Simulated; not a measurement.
# Sr4Mo2Fe2O12, PBE +U: a self-consistent calculation at fixed positions

Program: an electronic-structure code (development build), plane waves with its own PAW datasets. The cell matches entry 1526639 of the Crystallography Open Database, at 0.988 times its volume per atom.

## Input

Lengths are in Å, energies in eV and positions fractional. Keys for the starting density, mixing and convergence are left out.

```yaml
crystal:
  lattice:
    - [0.0, 0.0, 7.8767276]
    - [-5.55107241, 5.55107241, 0.0]
    - [2.7755362, 2.7755362, -3.9383638]
  atoms:
    - { symbol: Sr, position: [0.0, 0.75, 0.5], spin: 0.6 }
    - { symbol: Sr, position: [0.5, 0.25, 0.5], spin: 0.6 }
    - { symbol: Sr, position: [0.0, 0.25, 0.5], spin: 0.6 }
    - { symbol: Sr, position: [0.5, 0.75, 0.5], spin: 0.6 }
    - { symbol: Mo, position: [0.0, 0.5, 0.0], spin: -0.05 }
    - { symbol: Mo, position: [0.5, 0.0, 0.0], spin: 0.05 }
    - { symbol: Fe, position: [0.0, 0.0, 0.0], spin: -4.0 }
    - { symbol: Fe, position: [0.5, 0.5, 0.0], spin: -4.0 }
    - { symbol: O, position: [0.235, 0.0, 0.0], spin: 0.6 }
    - { symbol: O, position: [0.735, 0.5, 0.0], spin: 0.6 }
    - { symbol: O, position: [0.265, 0.5, 0.0], spin: 0.6 }
    - { symbol: O, position: [0.765, 0.0, 0.0], spin: 0.6 }
    - { symbol: O, position: [0.248, 0.0, 0.496], spin: 0.6 }
    - { symbol: O, position: [0.748, 0.5, 0.496], spin: 0.6 }
    - { symbol: O, position: [0.0, 0.248, 0.0], spin: 0.6 }
    - { symbol: O, position: [0.5, 0.748, 0.0], spin: 0.6 }
    - { symbol: O, position: [0.252, 0.5, 0.504], spin: 0.6 }
    - { symbol: O, position: [0.752, 0.0, 0.504], spin: 0.6 }
    - { symbol: O, position: [0.0, 0.752, 0.0], spin: 0.6 }
    - { symbol: O, position: [0.5, 0.252, 0.0], spin: 0.6 }
kpoints:
  mp_grid: { grid: [3, 3, 5], shift: [0.0, 0.5, 0.5] }
magnetization:
  spin_polarized: true
scf:
  occupations: { method: gaussian, width: 0.06 }
  lower_state_search: "off"
hamiltonian:
  pseudopotentials: { kind: paw }
  xc: pbe
  hubbard:
    projectors: all-electron-ortho-atomic
    sites:
      - { species: Fe, l: d, u: 3.38, j: 0.52 }
      - { species: Mo, l: d, u: 1.36, j: 0.44 }
basis:
  ecutwfc: 420
```

## Result

- Free energy: -39868.5182 eV per cell, -1993.4259 eV per atom (its zero depends on the PAW datasets)
- Valence electrons: 172
- Spin: collinear
- Total spin moment of the cell: about -8.0 μB

Electrons near each atom are the smooth valence density's integral over a sphere (radii in Å: Sr 1.40, Mo 1.40, Fe 1.40, O 0.95). The spheres may overlap, only waves up to 11 Å⁻¹ are summed, and the values aren't ionic charges. The spin moments are the program's own, from other spheres that don't overlap.

| Atom | Electrons | Spin moment, μB |
|---|---|---|
| Sr 1 | 8.05 | 0.00 |
| Sr 2 | 8.05 | 0.00 |
| Sr 3 | 8.05 | 0.00 |
| Sr 4 | 8.05 | 0.00 |
| Mo 5 | 13.15 | 0.37 |
| Mo 6 | 13.15 | 0.37 |
| Fe 7 | 16.75 | -3.63 |
| Fe 8 | 16.75 | -3.63 |
| O 9 | 5.73 | -0.10 |
| O 10 | 5.73 | -0.10 |
| O 11 | 5.73 | -0.10 |
| O 12 | 5.73 | -0.10 |
| O 13 | 5.73 | -0.09 |
| O 14 | 5.73 | -0.09 |
| O 15 | 5.73 | -0.09 |
| O 16 | 5.73 | -0.09 |
| O 17 | 5.73 | -0.09 |
| O 18 | 5.73 | -0.09 |
| O 19 | 5.73 | -0.09 |
| O 20 | 5.73 | -0.09 |

Long-wave Fourier components of the smooth valence density, as its integral over the cell times exp(-iG·r), in electrons:

| h k l | d, Å | Re | Im |
|---|---|---|---|
| 1 1 0 | 4.537 | 8.68 | 0.00 |
| 1 1 -1 | 4.537 | 8.68 | 0.00 |
| 1 -1 0 | 4.537 | 8.68 | 0.00 |
| 1 -1 -1 | 4.537 | 8.68 | 0.00 |
| 2 0 -1 | 3.938 | 40.8 | 0.00 |
| 0 2 0 | 3.925 | 40.6 | 0.00 |
| 0 0 1 | 3.925 | 40.5 | 0.00 |
| 2 2 -1 | 2.780 | 35.3 | 0.00 |
| 2 -2 -1 | 2.780 | 35.3 | 0.00 |
| 2 0 0 | 2.780 | 35.3 | 0.00 |
| 2 0 -2 | 2.780 | 35.3 | 0.00 |
| 0 2 1 | 2.776 | 35.0 | 0.00 |
| 0 2 -1 | 2.776 | 35.0 | 0.00 |
| 3 1 -2 | 2.373 | 4.09 | 0.00 |

This state isn't known to be the ground state.
